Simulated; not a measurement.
# Cr3Se4, PBEsol: a self-consistent calculation at fixed positions

Program: an electronic-structure code (development build), plane waves with its own PAW datasets. The cell is a known structure type with other elements put in, then strained and with its atoms displaced. It was generated, and needn't be a real material.

## Input

Lengths are in Å, energies in eV and positions fractional. Keys for the starting density, mixing and convergence are left out.

```yaml
crystal:
  lattice:
    - [-0.011581, 3.53475, -0.026595]
    - [5.841828, -0.019236, 0.033743]
    - [-2.808732, 1.820204, -5.842786]
  atoms:
    - { symbol: Cr, position: [0.991265, 0.002642, 0.009481] }
    - { symbol: Cr, position: [0.264664, 0.722039, 0.470741] }
    - { symbol: Cr, position: [0.722751, 0.277476, 0.529785] }
    - { symbol: Se, position: [0.367405, 0.991692, 0.270266] }
    - { symbol: Se, position: [0.625795, 0.003318, 0.728346] }
    - { symbol: Se, position: [0.866514, 0.449723, 0.249476] }
    - { symbol: Se, position: [0.122958, 0.553442, 0.755498] }
kpoints:
  mp_grid: { grid: [5, 4, 3], shift: [0.0, 0.5, 0.5] }
magnetization:
  spin_polarized: false
scf:
  occupations: { method: fermi_dirac }
  lower_state_search: "off"
hamiltonian:
  pseudopotentials: { kind: paw }
  xc: pbesol
basis:
  ecutwfc: 420
```

## Result

- Free energy: -31745.5894 eV per cell, -4535.0842 eV per atom (its zero depends on the PAW datasets)
- Energy extrapolated to zero smearing: -31745.4066 eV per cell
- Valence electrons: 106
- k-points at the start of the run: 30
- Spin: not polarised

Electrons near each atom are the smooth valence density's integral over a sphere (radii in Å: Cr 1.40, Se 1.40). The spheres may overlap, only waves up to 11 Å⁻¹ are summed, and the values aren't ionic charges.

| Atom | Electrons |
|---|---|
| Cr 1 | 13.63 |
| Cr 2 | 13.72 |
| Cr 3 | 13.69 |
| Se 4 | 15.30 |
| Se 5 | 15.27 |
| Se 6 | 15.31 |
| Se 7 | 15.28 |

Long-wave Fourier components of the smooth valence density, as its integral over the cell times exp(-iG·r), in electrons:

| h k l | d, Å | Re | Im |
|---|---|---|---|
| 0 0 1 | 5.813 | -15.1 | -0.72 |
| 0 1 0 | 5.250 | 9.24 | 0.49 |
| 0 1 -1 | 5.189 | 15.4 | 0.51 |
| 1 0 1 | 3.396 | 11.5 | -0.17 |
| 1 0 0 | 3.368 | 7.46 | 0.64 |
| 0 1 1 | 3.251 | 6.96 | -0.61 |
| 0 1 -2 | 3.208 | 13.6 | 1.36 |
| 1 -1 1 | 3.033 | 4.67 | 0.38 |
| 1 1 0 | 3.015 | 4.57 | 0.39 |
| 0 2 -1 | 2.921 | 10.3 | 0.27 |
| 0 0 2 | 2.906 | -15.6 | -0.68 |
| 1 1 1 | 2.699 | -39.8 | -1.55 |
| 1 -1 2 | 2.695 | 26.5 | -0.57 |
| 1 -1 0 | 2.683 | -39.9 | -0.85 |

This state isn't known to be the ground state.
